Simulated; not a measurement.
# Cl2B2N2H10, PBE: a self-consistent calculation at fixed positions

Program: an electronic-structure code (development build), plane waves with its own PAW datasets. The cell is disordered. It was generated, and needn't be a real material.

## Input

Lengths are in Å, energies in eV and positions fractional. Keys for the starting density, mixing and convergence are left out.

```yaml
crystal:
  lattice:
    - [4.619151, -0.612286, -0.257568]
    - [1.053364, 6.254016, 0.999791]
    - [0.256298, 0.386584, 5.752504]
  atoms:
    - { symbol: Cl, position: [0.998353, 0.505433, 0.792078] }
    - { symbol: Cl, position: [0.348221, 0.842599, 0.494045] }
    - { symbol: B, position: [0.833298, 0.102553, 0.39509] }
    - { symbol: B, position: [0.516584, 0.27497, 0.707885] }
    - { symbol: "N", position: [0.770086, 0.605426, 0.34182] }
    - { symbol: "N", position: [0.315894, 0.657034, 0.113756] }
    - { symbol: H, position: [0.153364, 0.078115, 0.997253] }
    - { symbol: H, position: [0.414417, 0.937872, 0.865671] }
    - { symbol: H, position: [0.034571, 0.851973, 0.86717] }
    - { symbol: H, position: [0.13335, 0.091231, 0.693845] }
    - { symbol: H, position: [0.71133, 0.391717, 0.123595] }
    - { symbol: H, position: [0.704561, 0.763434, 0.967051] }
    - { symbol: H, position: [0.486795, 0.077678, 0.13638] }
    - { symbol: H, position: [0.283357, 0.218175, 0.367502] }
    - { symbol: H, position: [0.177776, 0.459597, 0.426901] }
    - { symbol: H, position: [0.36128, 0.340916, 0.066558] }
kpoints:
  mp_grid: { grid: [4, 3, 3], shift: [0.0, 0.5, 0.5] }
magnetization:
  spin_polarized: false
scf:
  occupations: { method: fermi_dirac }
  lower_state_search: "off"
hamiltonian:
  pseudopotentials: { kind: paw }
  xc: pbe
basis:
  ecutwfc: 420
```

## Result

- Free energy: -3365.3513 eV per cell, -210.3345 eV per atom (its zero depends on the PAW datasets)
- Energy extrapolated to zero smearing: -3365.2536 eV per cell
- Valence electrons: 40
- k-points at the start of the run: 19
- Spin: not polarised

Electrons near each atom are the smooth valence density's integral over a sphere (radii in Å: Cl 1.28, B 1.15, N 1.02, H 0.66). The spheres may overlap, only waves up to 11 Å⁻¹ are summed, and the values aren't ionic charges.

| Atom | Electrons |
|---|---|
| Cl 1 | 5.99 |
| Cl 2 | 6.01 |
| B 3 | 1.86 |
| B 4 | 1.87 |
| N 5 | 4.09 |
| N 6 | 4.11 |
| H 7 | 0.43 |
| H 8 | 0.42 |
| H 9 | 0.42 |
| H 10 | 0.45 |
| H 11 | 0.41 |
| H 12 | 0.42 |
| H 13 | 0.43 |
| H 14 | 0.45 |
| H 15 | 0.40 |
| H 16 | 0.42 |

Long-wave Fourier components of the smooth valence density, as its integral over the cell times exp(-iG·r), in electrons:

| h k l | d, Å | Re | Im |
|---|---|---|---|
| 0 1 0 | 6.249 | -5.40 | 6.27 |
| 0 0 1 | 5.617 | -2.59 | -0.90 |
| 0 1 1 | 4.752 | -0.23 | -1.34 |
| 1 0 0 | 4.663 | -0.38 | -4.36 |
| 1 1 0 | 3.795 | -1.76 | -4.54 |
| 0 1 -1 | 3.771 | -6.37 | -0.94 |
| 1 -1 0 | 3.682 | -7.15 | -1.79 |
| 1 0 -1 | 3.636 | -0.41 | -5.36 |
| 1 0 1 | 3.542 | 2.45 | 2.83 |
| 1 1 1 | 3.331 | -1.17 | 0.63 |
| 1 -1 -1 | 3.326 | -0.56 | 4.81 |
| 0 2 0 | 3.124 | 1.22 | -3.20 |
| 0 2 1 | 3.041 | -4.30 | 0.43 |
| 1 1 -1 | 2.986 | 2.14 | 6.88 |

This state isn't known to be the ground state.
